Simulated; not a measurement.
# FS2Pr2, PBE: a self-consistent calculation at fixed positions

Program: an electronic-structure code (development build), plane waves with its own PAW datasets. The cell is a crystal's, with a point defect. It was generated, and needn't be a real material.

## Input

Lengths are in Å, energies in eV and positions fractional. Keys for the starting density, mixing and convergence are left out.

```yaml
crystal:
  lattice:
    - [3.971272, 0.002218, -0.044653]
    - [0.002218, 3.947064, -0.007188]
    - [-0.078059, -0.012565, 6.793387]
  atoms:
    - { symbol: F, position: [0.735717, 0.23361, 0.991838] }
    - { symbol: S, position: [0.263304, 0.273243, 0.64743] }
    - { symbol: S, position: [0.758091, 0.791631, 0.346711] }
    - { symbol: Pr, position: [0.233537, 0.247877, 0.236357] }
    - { symbol: Pr, position: [0.762532, 0.753635, 0.775352] }
kpoints:
  mp_grid: { grid: [5, 5, 3], shift: [0.0, 0.0, 0.5] }
magnetization:
  spin_polarized: false
scf:
  occupations: { method: fermi_dirac }
  lower_state_search: "off"
hamiltonian:
  pseudopotentials: { kind: paw }
  xc: pbe
basis:
  ecutwfc: 420
```

## Result

- Free energy: -16489.8637 eV per cell, -3297.9727 eV per atom (its zero depends on the PAW datasets)
- Energy extrapolated to zero smearing: -16489.3960 eV per cell
- Valence electrons: 45
- k-points at the start of the run: 38
- Spin: not polarised

Electrons near each atom are the smooth valence density's integral over a sphere (radii in Å: F 0.96, S 1.32, Pr 1.40). The spheres may overlap, only waves up to 11 Å⁻¹ are summed, and the values aren't ionic charges.

| Atom | Electrons |
|---|---|
| F 1 | 6.71 |
| S 2 | 5.40 |
| S 3 | 5.40 |
| Pr 4 | 10.41 |
| Pr 5 | 10.38 |

Long-wave Fourier components of the smooth valence density, as its integral over the cell times exp(-iG·r), in electrons:

| h k l | d, Å | Re | Im |
|---|---|---|---|
| 0 0 1 | 6.792 | 3.14 | 0.13 |
| 1 0 0 | 3.970 | 0.74 | 6.05 |
| 0 1 0 | 3.947 | 1.34 | -6.11 |
| 1 0 -1 | 3.462 | 7.86 | 6.91 |
| 0 1 -1 | 3.418 | 8.07 | -4.07 |
| 0 1 1 | 3.407 | -7.17 | -6.08 |
| 0 0 2 | 3.396 | -9.12 | 1.45 |
| 1 0 1 | 3.394 | -8.33 | 5.72 |
| 1 1 0 | 2.801 | -9.37 | 2.21 |
| 1 -1 0 | 2.798 | 9.42 | 0.89 |
| 1 0 -2 | 2.610 | 5.26 | 4.74 |
| 1 1 -1 | 2.606 | 6.98 | 0.10 |
| 1 -1 -1 | 2.599 | -7.12 | 0.05 |
| 0 1 -2 | 2.579 | 5.49 | -5.75 |

This state isn't known to be the ground state.
